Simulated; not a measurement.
# Zn3Ga, PBE: a self-consistent calculation at fixed positions

Program: an electronic-structure code (development build), plane waves with its own PAW datasets. The cell is a known structure type with other elements put in, then strained and with its atoms displaced. It was generated, and needn't be a real material.

## Input

Lengths are in Å, energies in eV and positions fractional. Keys for the starting density, mixing and convergence are left out.

```yaml
crystal:
  lattice:
    - [3.925378, 0.087695, -0.079706]
    - [0.087695, 3.901887, 0.091815]
    - [-0.079706, 0.091815, 3.927368]
  atoms:
    - { symbol: Zn, position: [0.993078, 0.502078, 0.48402] }
    - { symbol: Zn, position: [0.510382, 0.00953, 0.507963] }
    - { symbol: Zn, position: [0.502324, 0.493517, 0.997979] }
    - { symbol: Ga, position: [0.003993, 0.984375, 0.987025] }
kpoints:
  mp_grid: { grid: [5, 5, 5], shift: [0.5, 0.0, 0.5] }
magnetization:
  spin_polarized: false
scf:
  occupations: { method: fermi_dirac }
  lower_state_search: "off"
hamiltonian:
  pseudopotentials: { kind: paw }
  xc: pbe
basis:
  ecutwfc: 420
```

## Result

- Free energy: -13739.9423 eV per cell, -3434.9856 eV per atom (its zero depends on the PAW datasets)
- Energy extrapolated to zero smearing: -13739.9246 eV per cell
- Valence electrons: 49
- k-points at the start of the run: 63
- Spin: not polarised

Electrons near each atom are the smooth valence density's integral over a sphere (radii in Å: Zn 1.40, Ga 1.40). The spheres may overlap, only waves up to 11 Å⁻¹ are summed, and the values aren't ionic charges.

| Atom | Electrons |
|---|---|
| Zn 1 | 11.33 |
| Zn 2 | 11.33 |
| Zn 3 | 11.33 |
| Ga 4 | 12.08 |

Long-wave Fourier components of the smooth valence density, as its integral over the cell times exp(-iG·r), in electrons:

| h k l | d, Å | Re | Im |
|---|---|---|---|
| 0 0 1 | 3.921 | 0.76 | 0.48 |
| 1 0 0 | 3.920 | 0.75 | 0.92 |
| 0 1 0 | 3.896 | 0.69 | 0.17 |
| 0 1 1 | 2.833 | 0.52 | 2.75 |
| 1 0 -1 | 2.833 | 0.60 | -0.37 |
| 1 1 0 | 2.829 | 0.68 | 1.63 |
| 1 0 1 | 2.716 | 0.64 | -1.56 |
| 1 -1 0 | 2.701 | 0.56 | -1.90 |
| 0 1 -1 | 2.699 | 0.58 | -0.90 |
| 1 1 1 | 2.300 | 28.7 | 1.14 |
| 1 -1 -1 | 2.293 | 28.7 | -2.03 |
| 1 1 -1 | 2.289 | 28.8 | -0.99 |
| 1 -1 1 | 2.162 | 27.4 | 0.09 |
| 0 0 2 | 1.961 | 25.3 | 1.88 |

This state isn't known to be the ground state.
